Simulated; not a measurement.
# N2La2, PBE: a self-consistent calculation at fixed positions

Program: an electronic-structure code (development build), plane waves with its own PAW datasets. The cell is disordered. It was generated, and needn't be a real material.

## Input

Lengths are in Å, energies in eV and positions fractional. Keys for the starting density, mixing and convergence are left out.

```yaml
crystal:
  lattice:
    - [3.258488, -0.515793, -0.067835]
    - [-0.099629, 4.844942, -0.431507]
    - [-1.231033, 0.769916, 4.747825]
  atoms:
    - { symbol: "N", position: [0.849965, 0.133971, 0.515893] }
    - { symbol: "N", position: [0.6106, 0.819282, 0.872025] }
    - { symbol: La, position: [0.865224, 0.277235, 0.02581] }
    - { symbol: La, position: [0.644976, 0.635026, 0.452019] }
kpoints:
  mp_grid: { grid: [6, 4, 4], shift: [0.0, 0.0, 0.0] }
magnetization:
  spin_polarized: false
scf:
  occupations: { method: fermi_dirac }
  lower_state_search: "off"
hamiltonian:
  pseudopotentials: { kind: paw }
  xc: pbe
basis:
  ecutwfc: 420
```

## Result

- Free energy: -13268.2327 eV per cell, -3317.0582 eV per atom (its zero depends on the PAW datasets)
- Energy extrapolated to zero smearing: -13268.2033 eV per cell
- Valence electrons: 32
- k-points at the start of the run: 52
- Spin: not polarised

Electrons near each atom are the smooth valence density's integral over a sphere (radii in Å: N 1.02, La 1.40). The spheres may overlap, only waves up to 11 Å⁻¹ are summed, and the values aren't ionic charges.

| Atom | Electrons |
|---|---|
| N 1 | 4.63 |
| N 2 | 4.62 |
| La 3 | 8.45 |
| La 4 | 8.45 |

Long-wave Fourier components of the smooth valence density, as its integral over the cell times exp(-iG·r), in electrons:

| h k l | d, Å | Re | Im |
|---|---|---|---|
| 0 1 0 | 4.789 | -1.04 | -0.95 |
| 0 0 1 | 4.752 | -1.14 | 0.43 |
| 0 1 1 | 3.418 | -1.11 | -0.45 |
| 0 1 -1 | 3.330 | 2.75 | -5.26 |
| 1 0 0 | 3.119 | -0.44 | 11.9 |
| 1 0 -1 | 3.026 | 1.52 | 0.09 |
| 1 -1 0 | 2.828 | 0.67 | 8.06 |
| 1 -1 -1 | 2.783 | -2.77 | 1.11 |
| 1 1 0 | 2.441 | 1.43 | -5.64 |
| 0 2 0 | 2.395 | -4.67 | -2.21 |
| 1 1 -1 | 2.381 | -2.15 | 0.97 |
| 0 0 2 | 2.376 | 6.93 | 2.79 |
| 1 0 1 | 2.325 | -0.46 | -2.03 |
| 1 0 -2 | 2.213 | 3.32 | 7.76 |

This state isn't known to be the ground state.
